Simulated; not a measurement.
# Na6S8Sb2, a composed functional: a self-consistent calculation at fixed positions

Program: an electronic-structure code (development build), plane waves with its own PAW datasets. The cell is strained, with displaced atoms. It was generated, and needn't be a real material.

## Input

Lengths are in Å, energies in eV and positions fractional. Keys for the starting density, mixing and convergence are left out.

```yaml
crystal:
  lattice:
    - [7.363582, -0.108838, 0.029197]
    - [-0.108838, 6.782704, 0.118765]
    - [0.029703, 0.120825, 7.434103]
  atoms:
    - { symbol: Na, position: [0.009104, 0.50207, 0.066736] }
    - { symbol: Na, position: [0.498104, 0.047053, 0.952392] }
    - { symbol: Na, position: [0.484299, 0.007964, 0.488511] }
    - { symbol: Na, position: [0.012724, 0.523289, 0.550186] }
    - { symbol: Na, position: [0.036319, 0.051745, 0.500031] }
    - { symbol: Na, position: [0.519254, 0.473488, 0.996526] }
    - { symbol: S, position: [0.186588, 0.179938, 0.188974] }
    - { symbol: S, position: [0.134178, 0.785115, 0.820411] }
    - { symbol: S, position: [0.787514, 0.807497, 0.210474] }
    - { symbol: S, position: [0.852869, 0.228474, 0.800074] }
    - { symbol: S, position: [0.724939, 0.294295, 0.354145] }
    - { symbol: S, position: [0.687325, 0.664422, 0.703777] }
    - { symbol: S, position: [0.288834, 0.650815, 0.311362] }
    - { symbol: S, position: [0.361309, 0.303841, 0.710138] }
    - { symbol: Sb, position: [0.950051, 0.032644, 0.000114] }
    - { symbol: Sb, position: [0.514567, 0.497132, 0.504303] }
kpoints:
  mp_grid: { grid: [3, 3, 3], shift: [0.5, 0.5, 0.0] }
magnetization:
  spin_polarized: false
scf:
  occupations: { method: fermi_dirac }
  lower_state_search: "off"
hamiltonian:
  pseudopotentials: { kind: paw }
  xc:
    exchange: { pbe: { weight: 1.0, kappa: 0.656, mu: 0.2296 } }
    correlation: { pbe: { weight: 1.0, beta: 0.0438 } }
basis:
  ecutwfc: 420
```

## Result

- Free energy: -29185.2332 eV per cell, -1824.0771 eV per atom (its zero depends on the PAW datasets)
- Energy extrapolated to zero smearing: -29185.2328 eV per cell
- Valence electrons: 132
- k-points at the start of the run: 14
- Spin: not polarised

Electrons near each atom are the smooth valence density's integral over a sphere (radii in Å: Na 1.40, S 1.32, Sb 1.40). The spheres may overlap, only waves up to 11 Å⁻¹ are summed, and the values aren't ionic charges.

| Atom | Electrons |
|---|---|
| Na 1 | 8.32 |
| Na 2 | 8.21 |
| Na 3 | 8.24 |
| Na 4 | 8.27 |
| Na 5 | 8.24 |
| Na 6 | 8.24 |
| S 7 | 5.29 |
| S 8 | 5.22 |
| S 9 | 5.23 |
| S 10 | 5.54 |
| S 11 | 5.30 |
| S 12 | 5.38 |
| S 13 | 5.24 |
| S 14 | 5.46 |
| Sb 15 | 13.36 |
| Sb 16 | 13.40 |

Long-wave Fourier components of the smooth valence density, as the integral over the cell of the density times exp(-iG·r), in electrons:

| h k l | d, Å | Re | Im |
|---|---|---|---|
| 0 0 1 | 7.431 | -1.51 | 2.49 |
| 1 0 0 | 7.361 | 1.78 | 3.74 |
| 0 1 0 | 6.777 | -3.85 | -9.38 |
| 1 0 1 | 5.252 | 12.2 | 0.53 |
| 1 0 -1 | 5.207 | 14.6 | 7.12 |
| 0 1 1 | 5.094 | 13.9 | -2.74 |
| 1 -1 0 | 5.065 | 11.6 | -1.44 |
| 0 1 -1 | 4.925 | 11.1 | -2.25 |
| 1 1 0 | 4.910 | 12.1 | 1.37 |
| 1 -1 -1 | 4.223 | -4.20 | 3.44 |
| 1 1 1 | 4.155 | -0.86 | 7.85 |
| 1 -1 1 | 4.148 | 5.98 | 3.43 |
| 1 1 -1 | 4.041 | 0.71 | 5.73 |
| 0 0 2 | 3.715 | 37.7 | -1.86 |

This state isn't known to be the ground state.
